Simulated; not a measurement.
# H2Sm, LDA +U: a self-consistent calculation at fixed positions

Program: an electronic-structure code (development build), plane waves with its own PAW datasets. The cell is a known structure type with other elements put in, then strained and with its atoms displaced. It was generated, and needn't be a real material.

## Input

Lengths are in Å, energies in eV and positions fractional. Keys for the starting density, mixing and convergence are left out.

```yaml
crystal:
  lattice:
    - [-1.907966, 1.742037, 2.326853]
    - [1.886042, -1.797917, 2.353934]
    - [1.926755, 1.816706, -2.371419]
  atoms:
    - { symbol: H, position: [0.76627, 0.281406, 0.600103], spin: 0.0 }
    - { symbol: H, position: [0.157175, 0.731724, 0.421677], spin: 0.0 }
    - { symbol: Sm, position: [0.041092, 0.945794, 0.973301], spin: 5.0 }
kpoints:
  mp_grid: { grid: [6, 6, 7], shift: [0.0, 0.5, 0.0] }
magnetization:
  spin_polarized: true
  magnetic_field: -7.27
scf:
  occupations: { method: fermi_dirac, width: 0.0725 }
hamiltonian:
  pseudopotentials: { kind: paw }
  xc: lda
  hubbard:
    projectors: all-electron-ortho-atomic
    sites: [{ species: Sm, l: f, u_eff: 3.46 }]
basis:
  ecutwfc: 420
```

## Result

- Free energy: -8079.5295 eV per cell, -2693.1765 eV per atom (its zero depends on the PAW datasets)
- Energy extrapolated to zero smearing: -8079.5144 eV per cell
- Valence electrons: 18
- k-points at the start of the run: 126
- Spin: collinear
- Total spin moment of the cell: about -5.8 μB

Electrons near each atom are the smooth valence density's integral over a sphere (radii in Å: H 0.66, Sm 1.40). The spheres may overlap, only waves up to 11 Å⁻¹ are summed, and the values aren't ionic charges. The spin moments are the program's own, from other spheres that don't overlap.

| Atom | Electrons | Spin moment, μB |
|---|---|---|
| H 1 | 0.74 | 0.00 |
| H 2 | 0.74 | 0.00 |
| Sm 3 | 14.06 | -5.01 |

Eigenvalues of the Hubbard occupation matrices (spin up; spin down):

- Sm 3 4f: 0.00 0.00 0.00 0.00 0.00 0.01 0.02; 0.03 0.58 0.98 0.98 0.99 0.99 0.99

Long-wave Fourier components of the smooth valence density, as the integral over the cell of the density times exp(-iG·r), in electrons:

| h k l | d, Å | Re | Im |
|---|---|---|---|
| 1 0 -1 | 2.969 | 8.23 | -3.47 |
| 0 1 0 | 2.943 | 7.88 | 2.86 |
| 0 1 -1 | 2.866 | 7.67 | 1.40 |
| 1 0 0 | 2.800 | 8.41 | -1.96 |
| 0 0 1 | 2.614 | 6.26 | 1.36 |
| 1 -1 0 | 2.588 | 4.86 | -4.63 |
| 1 1 -1 | 2.340 | 5.37 | -0.91 |
| 1 -1 -1 | 1.906 | 4.23 | -2.99 |
| 1 -1 1 | 1.779 | 4.32 | -1.59 |
| 1 1 -2 | 1.765 | 4.53 | -0.80 |
| 0 2 -1 | 1.746 | 4.19 | 1.91 |
| 2 0 -1 | 1.726 | 3.60 | -2.03 |
| 1 1 0 | 1.723 | 4.46 | 0.43 |
| 1 0 -2 | 1.597 | 2.19 | -1.94 |

This state isn't known to be the ground state. An open f shell has many self-consistent states, and a run often ends in a higher one.
